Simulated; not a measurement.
# Ba2CuBeO2, a composed functional: a self-consistent calculation at fixed positions

Program: an electronic-structure code (development build), plane waves with its own PAW datasets. The cell is a known structure type with other elements put in, at an estimated volume. It was generated, and needn't be a real material.

## Input

Lengths are in Å, energies in eV and positions fractional. Keys for the starting density, mixing and convergence are left out.

```yaml
crystal:
  lattice:
    - [2.05564313, 3.56047555, 0.0]
    - [-2.05564313, 3.56047555, 0.0]
    - [0.0, -2.37365003, 9.18225373]
  atoms:
    - { symbol: Ba, position: [0.255, 0.255, 0.765] }
    - { symbol: Ba, position: [0.745, 0.745, 0.235] }
    - { symbol: Cu, position: [0.5, 0.5, 0.5], spin: 1.0 }
    - { symbol: Be, position: [0.0, 0.0, 0.0] }
    - { symbol: O, position: [0.437, 0.437, 0.311] }
    - { symbol: O, position: [0.563, 0.563, 0.689] }
kpoints:
  mp_grid: { grid: [3, 3, 1], shift: [0, 0, 0] }
magnetization:
  spin_polarized: true
scf:
  occupations: { method: fermi_dirac }
hamiltonian:
  pseudopotentials: { kind: paw }
  xc:
    exchange: pbe
    correlation: pbe
    exx: { coeff: 0.347, omega: 0.316 }
basis:
  ecutwfc: 420
```

## Result

The hybrid ran on the mesh above. Its free energy and density were then corrected to a 5×5×2 mesh, by adding the change that a PBE run showed between the two meshes.

- Free energy: -19764.0757 eV per cell, -3294.0126 eV per atom (its zero depends on the PAW datasets)
- Valence electrons: 53
- k-points at the start of the run: 4
- Spin: collinear
- Total spin moment of the cell: about 0.0 μB

Electrons near each atom are the smooth valence density's integral over a sphere (radii in Å: Ba 1.40, Cu 1.40, Be 1.31, O 0.95). The spheres may overlap, only waves up to 11 Å⁻¹ are summed, and the values aren't ionic charges. The spin moments are the program's own, from other spheres that don't overlap.

| Atom | Electrons | Spin moment, μB |
|---|---|---|
| Ba 1 | 7.47 | 0.03 |
| Ba 2 | 7.47 | 0.03 |
| Cu 3 | 19.61 | 0.01 |
| Be 4 | 1.32 | 0.38 |
| O 5 | 5.79 | 0.00 |
| O 6 | 5.79 | 0.00 |

Long-wave Fourier components of the smooth valence density, as its integral over the cell times exp(-iG·r), in electrons:

| h k l | d, Å | Re | Im |
|---|---|---|---|
| 0 0 1 | 9.182 | -19.4 | 0.00 |
| 0 0 2 | 4.591 | -1.82 | 0.00 |
| 0 1 0 | 3.531 | -24.6 | 0.00 |
| 1 0 0 | 3.531 | -24.6 | 0.00 |
| 1 1 -1 | 3.531 | -24.6 | 0.00 |
| 0 1 -1 | 3.447 | 14.3 | 0.00 |
| 1 0 -1 | 3.447 | 14.3 | 0.00 |
| 1 1 0 | 3.447 | 14.3 | 0.00 |
| 0 1 1 | 3.163 | 22.8 | 0.00 |
| 1 0 1 | 3.163 | 22.8 | 0.00 |
| 1 1 -2 | 3.163 | 22.8 | 0.00 |
| 0 0 3 | 3.061 | -7.55 | 0.00 |
| 0 1 -2 | 2.990 | -11.5 | 0.00 |
| 1 0 -2 | 2.990 | -11.5 | 0.00 |

This state isn't known to be the ground state.
